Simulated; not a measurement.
# NaCu2S4Se, PBE with spin-orbit coupling: a self-consistent calculation at fixed positions

Program: an electronic-structure code (development build), plane waves with its own PAW datasets. The cell is a crystal's, with a point defect. It was generated, and needn't be a real material.

## Input

Lengths are in Å, energies in eV and positions fractional. Keys for the starting density, mixing and convergence are left out.

```yaml
crystal:
  lattice:
    - [0.088461, 5.971105, 0.060756]
    - [5.951616, 0.088461, 0.016265]
    - [3.004998, 2.973602, -5.326669]
  atoms:
    - { symbol: Na, position: [0.012377, 0.971405, 0.998019] }
    - { symbol: Cu, position: [0.02681, 0.503398, 0.993139] }
    - { symbol: Cu, position: [0.493328, 0.982986, 0.006786] }
    - { symbol: S, position: [0.349539, 0.322337, 0.758708] }
    - { symbol: S, position: [0.634444, 0.104088, 0.222754] }
    - { symbol: S, position: [0.853445, 0.874213, 0.742422] }
    - { symbol: S, position: [0.128559, 0.631869, 0.254898] }
    - { symbol: Se, position: [0.145491, 0.184498, 0.28848] }
kpoints:
  mp_grid: { grid: [4, 4, 4], shift: [0.0, 0.0, 0.5] }
magnetization:
  noncollinear: true
  spin_orbit: true
scf:
  occupations: { method: gaussian, width: 0.0163 }
hamiltonian:
  pseudopotentials: { kind: paw_fr }
  xc: pbe
basis:
  ecutwfc: 420
```

## Result

- Free energy: -23812.9059 eV per cell, -2976.6132 eV per atom (its zero depends on the PAW datasets)
- Energy extrapolated to zero smearing: -23812.9055 eV per cell
- Valence electrons: 87
- k-points at the start of the run: 32
- Spin: spinor wavefunctions, with every site's spin moment under 0.01 μB

Electrons near each atom are the smooth valence density's integral over a sphere (radii in Å: Na 1.40, Cu 1.40, S 1.32, Se 1.40). The spheres may overlap, only waves up to 11 Å⁻¹ are summed, and the values aren't ionic charges.

| Atom | Electrons |
|---|---|
| Na 1 | 8.85 |
| Cu 2 | 18.29 |
| Cu 3 | 18.47 |
| S 4 | 5.15 |
| S 5 | 5.10 |
| S 6 | 5.15 |
| S 7 | 5.18 |
| Se 8 | 14.68 |

Long-wave Fourier components of the smooth valence density, as its integral over the cell times exp(-iG·r), in electrons:

| h k l | d, Å | Re | Im |
|---|---|---|---|
| 0 0 1 | 5.364 | 39.7 | -13.1 |
| 1 0 0 | 5.262 | 16.1 | -15.0 |
| 0 1 0 | 5.214 | 14.8 | -9.22 |
| 0 1 1 | 5.192 | -3.76 | -0.39 |
| 1 0 1 | 5.171 | -5.45 | -7.94 |
| 1 1 1 | 4.277 | -34.0 | 8.35 |
| 1 -1 0 | 4.153 | -12.8 | 5.12 |
| 1 1 0 | 3.375 | -30.5 | 3.14 |
| 1 1 2 | 3.315 | -11.1 | -3.67 |
| 1 -1 -1 | 3.301 | -29.5 | -0.47 |
| 1 -1 1 | 3.267 | -22.9 | 2.02 |
| 1 0 -1 | 3.096 | 12.7 | 3.69 |
| 0 1 -1 | 3.072 | 14.6 | 9.70 |
| 0 1 2 | 3.058 | 6.33 | 10.5 |

A later search on this cell and these settings reached a state 1.8 meV per atom lower, so the state above isn't the ground state.
